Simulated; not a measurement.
# C4SNH9, r2SCAN: a self-consistent calculation at fixed positions

Program: an electronic-structure code (development build), plane waves with its own PAW datasets. The system is an isolated atom, molecule or cluster in a periodic box.

## Input

Lengths are in Å, energies in eV and positions fractional. Keys for the starting density, mixing and convergence are left out.

```yaml
crystal:
  lattice:
    - [13.050872, 0.0, 0.0]
    - [0.0, 14.044032, 0.0]
    - [0.0, 0.0, 13.092717]
  atoms:
    - { symbol: C, position: [0.449210799, 0.453796387, 0.560947455] }
    - { symbol: C, position: [0.481658383, 0.391711658, 0.477184796] }
    - { symbol: S, position: [0.505206673, 0.467524671, 0.363475053] }
    - { symbol: "N", position: [0.461593942, 0.569902766, 0.415924048] }
    - { symbol: C, position: [0.466834163, 0.558220753, 0.528470046] }
    - { symbol: C, position: [0.576062914, 0.583737913, 0.566595603] }
    - { symbol: H, position: [0.483679271, 0.438977064, 0.628476452] }
    - { symbol: H, position: [0.364640449, 0.449698415, 0.572906196] }
    - { symbol: H, position: [0.550168666, 0.35800762, 0.497571528] }
    - { symbol: H, position: [0.423780202, 0.338853971, 0.460052001] }
    - { symbol: H, position: [0.386674039, 0.573239207, 0.398409194] }
    - { symbol: H, position: [0.417524208, 0.606431472, 0.567325196] }
    - { symbol: H, position: [0.587832387, 0.5587726, 0.636524947] }
    - { symbol: H, position: [0.635359551, 0.553491781, 0.511448606] }
    - { symbol: H, position: [0.583237311, 0.661146029, 0.563474389] }
kpoints:
  mp_grid: { grid: [1, 1, 1], shift: [0.0, 0.0, 0.0] }
magnetization:
  spin_polarized: false
scf:
  occupations: { method: fermi_dirac, width: 0.0943 }
  lower_state_search: "off"
hamiltonian:
  pseudopotentials: { kind: paw }
  xc: r2scan
basis:
  ecutwfc: 500
```

## Result

- Free energy: -2441.2261 eV per cell, -162.7484 eV per atom (its zero depends on the PAW datasets)
- Energy extrapolated to zero smearing: -2441.2261 eV per cell
- Valence electrons: 36
- k-points at the start of the run: 1
- Spin: not polarised

Electrons near each atom are the smooth valence density's integral over a sphere (radii in Å: C 1.06, S 1.32, N 1.02, H 0.66). The spheres may overlap, only waves up to 11 Å⁻¹ are summed, and the values aren't ionic charges.

| Atom | Electrons |
|---|---|
| C 1 | 4.82 |
| C 2 | 4.66 |
| S 3 | 5.85 |
| N 4 | 5.43 |
| C 5 | 4.71 |
| C 6 | 4.69 |
| H 7 | 0.99 |
| H 8 | 0.86 |
| H 9 | 0.94 |
| H 10 | 0.90 |
| H 11 | 1.00 |
| H 12 | 0.93 |
| H 13 | 1.02 |
| H 14 | 0.82 |
| H 15 | 0.88 |

Long-wave Fourier components of the smooth valence density, as its integral over the cell times exp(-iG·r), in electrons:

| h k l | d, Å | Re | Im |
|---|---|---|---|
| 0 1 0 | 14.044 | -30.9 | 1.02 |
| 0 0 1 | 13.093 | -30.4 | -1.92 |
| 1 0 0 | 13.051 | -32.6 | -1.92 |
| 0 1 1 | 9.577 | 24.7 | 0.96 |
| 0 1 -1 | 9.577 | 27.0 | -2.78 |
| 1 1 0 | 9.560 | 26.6 | 1.22 |
| 1 -1 0 | 9.560 | 29.4 | 2.41 |
| 1 0 1 | 9.243 | 26.4 | 3.96 |
| 1 0 -1 | 9.243 | 28.6 | -0.43 |
| 1 1 1 | 7.721 | -20.3 | -4.24 |
| 1 1 -1 | 7.721 | -24.0 | 1.99 |
| 1 -1 1 | 7.721 | -24.9 | -3.28 |
| 1 -1 -1 | 7.721 | -24.4 | -1.13 |
| 0 2 0 | 7.022 | 18.5 | -2.29 |

This state isn't known to be the ground state.
